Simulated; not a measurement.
# Cd2In4Se8, a composed functional: a self-consistent calculation at fixed positions

Program: an electronic-structure code (development build), plane waves with its own PAW datasets. The cell is a known structure type with other elements put in, at an estimated volume, with no exact symmetry. It was generated, and needn't be a real material.

## Input

Lengths are in Å, energies in eV and positions fractional. Keys for the starting density, mixing and convergence are left out.

```yaml
crystal:
  lattice:
    - [0.03330194, 5.7812508, 5.81580288]
    - [5.62644813, 0.16947384, 5.67963098]
    - [5.77579851, 5.79442928, 0.02012346]
  atoms:
    - { symbol: Cd, position: [0.965404, 0.007881, 0.015627] }
    - { symbol: Cd, position: [0.244385, 0.232578, 0.280954] }
    - { symbol: In, position: [0.616669, 0.627435, 0.617823] }
    - { symbol: In, position: [0.114285, 0.63379, 0.612296] }
    - { symbol: In, position: [0.624096, 0.616437, 0.121103] }
    - { symbol: In, position: [0.621098, 0.107792, 0.638512] }
    - { symbol: Se, position: [0.386383, 0.364888, 0.3974] }
    - { symbol: Se, position: [0.413876, 0.871348, 0.881145] }
    - { symbol: Se, position: [0.364943, 0.408095, 0.846868] }
    - { symbol: Se, position: [0.833767, 0.41048, 0.873064] }
    - { symbol: Se, position: [0.831525, 0.390432, 0.392398] }
    - { symbol: Se, position: [0.844204, 0.867907, 0.876871] }
    - { symbol: Se, position: [0.364786, 0.831643, 0.404927] }
    - { symbol: Se, position: [0.864727, 0.875676, 0.420507] }
kpoints:
  mp_grid: { grid: [3, 3, 3], shift: [0.5, 0.0, 0.0] }
magnetization:
  spin_polarized: false
scf:
  occupations: { method: gaussian, width: 0.1072 }
  lower_state_search: "off"
hamiltonian:
  pseudopotentials: { kind: paw }
  xc: { exchange: r2scan, correlation: pbe }
basis:
  ecutwfc: 500
```

## Result

- Free energy: -82812.7026 eV per cell, -5915.1930 eV per atom (its zero depends on the PAW datasets)
- Energy extrapolated to zero smearing: -82812.7026 eV per cell
- Valence electrons: 220
- k-points at the start of the run: 14
- Spin: not polarised

Electrons near each atom are the smooth valence density's integral over a sphere (radii in Å: Cd 1.40, In 1.40, Se 1.40). The spheres may overlap, only waves up to 11 Å⁻¹ are summed, and the values aren't ionic charges.

| Atom | Electrons |
|---|---|
| Cd 1 | 18.61 |
| Cd 2 | 18.63 |
| In 3 | 11.32 |
| In 4 | 11.37 |
| In 5 | 11.38 |
| In 6 | 11.43 |
| Se 7 | 15.13 |
| Se 8 | 15.15 |
| Se 9 | 15.05 |
| Se 10 | 15.17 |
| Se 11 | 15.12 |
| Se 12 | 15.14 |
| Se 13 | 15.20 |
| Se 14 | 15.22 |

Long-wave Fourier components of the smooth valence density, as its integral over the cell times exp(-iG·r), in electrons:

| h k l | d, Å | Re | Im |
|---|---|---|---|
| 1 1 1 | 6.676 | -7.14 | -8.22 |
| 0 0 1 | 6.645 | -9.67 | 5.78 |
| 1 0 0 | 6.623 | -8.42 | 11.0 |
| 0 1 0 | 6.416 | -2.96 | 6.30 |
| 1 1 0 | 5.735 | 1.95 | 1.14 |
| 1 0 1 | 5.699 | -4.45 | 5.09 |
| 0 1 1 | 5.681 | -3.17 | -0.48 |
| 2 1 1 | 4.100 | 33.7 | 8.29 |
| 1 1 2 | 4.091 | 33.1 | -4.72 |
| 1 0 -1 | 4.079 | 31.2 | 14.6 |
| 1 2 1 | 3.994 | 32.1 | -13.0 |
| 0 1 -1 | 3.987 | 33.3 | 4.40 |
| 1 -1 0 | 3.960 | 32.9 | 2.72 |
| 2 1 0 | 3.490 | 24.3 | 31.9 |

This state isn't known to be the ground state.
